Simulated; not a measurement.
# Dy2Cl2O4H4, PBE: a self-consistent calculation at fixed positions

Program: an electronic-structure code (development build), plane waves with its own PAW datasets. The cell is a slab in vacuum. It was generated, and needn't be a real material.

## Input

Lengths are in Å, energies in eV and positions fractional. Keys for the starting density, mixing and convergence are left out.

```yaml
crystal:
  lattice:
    - [3.692846, 0.0, 0.0]
    - [-0.037592, 6.556504, 0.0]
    - [0.0, 0.0, 21.68096997]
  atoms:
    - { symbol: Dy, position: [0.245622, 0.02893, 0.44280407] }
    - { symbol: Dy, position: [0.742134, 0.662518, 0.55909059] }
    - { symbol: Cl, position: [0.745061, 0.353833, 0.42765288] }
    - { symbol: Cl, position: [0.240548, 0.329115, 0.57199095] }
    - { symbol: O, position: [0.742659, 0.872897, 0.39204888] }
    - { symbol: O, position: [0.251807, 0.80866, 0.60795112] }
    - { symbol: H, position: [0.746979, 0.734762, 0.39648233] }
    - { symbol: H, position: [0.245504, 0.957149, 0.60272985] }
    - { symbol: O, position: [0.75728, 0.993254, 0.51333263] }
    - { symbol: O, position: [0.264946, 0.69355, 0.48403056] }
    - { symbol: H, position: [0.744335, 0.099287, 0.54503164] }
    - { symbol: H, position: [0.24849, 0.583349, 0.45522955] }
kpoints:
  mp_grid: { grid: [5, 3, 1], shift: [0.5, 0.0, 0.0] }
magnetization:
  spin_polarized: false
scf:
  occupations: { method: fermi_dirac }
  lower_state_search: "off"
hamiltonian:
  pseudopotentials: { kind: paw }
  xc: pbe
efield:
  axis: 3
  dipole_correction: true
basis:
  ecutwfc: 420
```

## Result

- Free energy: -25707.3017 eV per cell, -2142.2751 eV per atom (its zero depends on the PAW datasets)
- Energy extrapolated to zero smearing: -25706.4841 eV per cell
- Valence electrons: 82
- k-points at the start of the run: 8
- Spin: not polarised

Electrons near each atom are the smooth valence density's integral over a sphere (radii in Å: Dy 1.40, Cl 1.28, O 0.95, H 0.66). The spheres may overlap, only waves up to 11 Å⁻¹ are summed, and the values aren't ionic charges.

| Atom | Electrons |
|---|---|
| Dy 1 | 17.74 |
| Dy 2 | 17.75 |
| Cl 3 | 6.24 |
| Cl 4 | 6.23 |
| O 5 | 5.85 |
| O 6 | 5.80 |
| H 7 | 1.21 |
| H 8 | 1.02 |
| O 9 | 5.84 |
| O 10 | 5.85 |
| H 11 | 1.03 |
| H 12 | 1.08 |

Long-wave Fourier components of the smooth valence density, as its integral over the cell times exp(-iG·r), in electrons:

| h k l | d, Å | Re | Im |
|---|---|---|---|
| 0 0 1 | 21.681 | -73.9 | 0.10 |
| 0 0 2 | 10.841 | 52.7 | -0.12 |
| 0 0 3 | 7.227 | -25.5 | 0.01 |
| 0 1 0 | 6.556 | 12.0 | 17.7 |
| 0 1 1 | 6.276 | -16.5 | -24.1 |
| 0 1 -1 | 6.276 | -4.71 | -6.91 |
| 0 1 2 | 5.610 | 17.7 | 25.2 |
| 0 1 -2 | 5.610 | -3.38 | -5.43 |
| 0 0 4 | 5.420 | 0.61 | 0.24 |
| 0 1 3 | 4.856 | -16.1 | -22.4 |
| 0 1 -3 | 4.856 | 9.81 | 15.5 |
| 0 0 5 | 4.336 | 16.1 | -0.57 |
| 0 1 4 | 4.178 | 13.3 | 17.9 |
| 0 1 -4 | 4.178 | -12.7 | -20.2 |

This state isn't known to be the ground state.
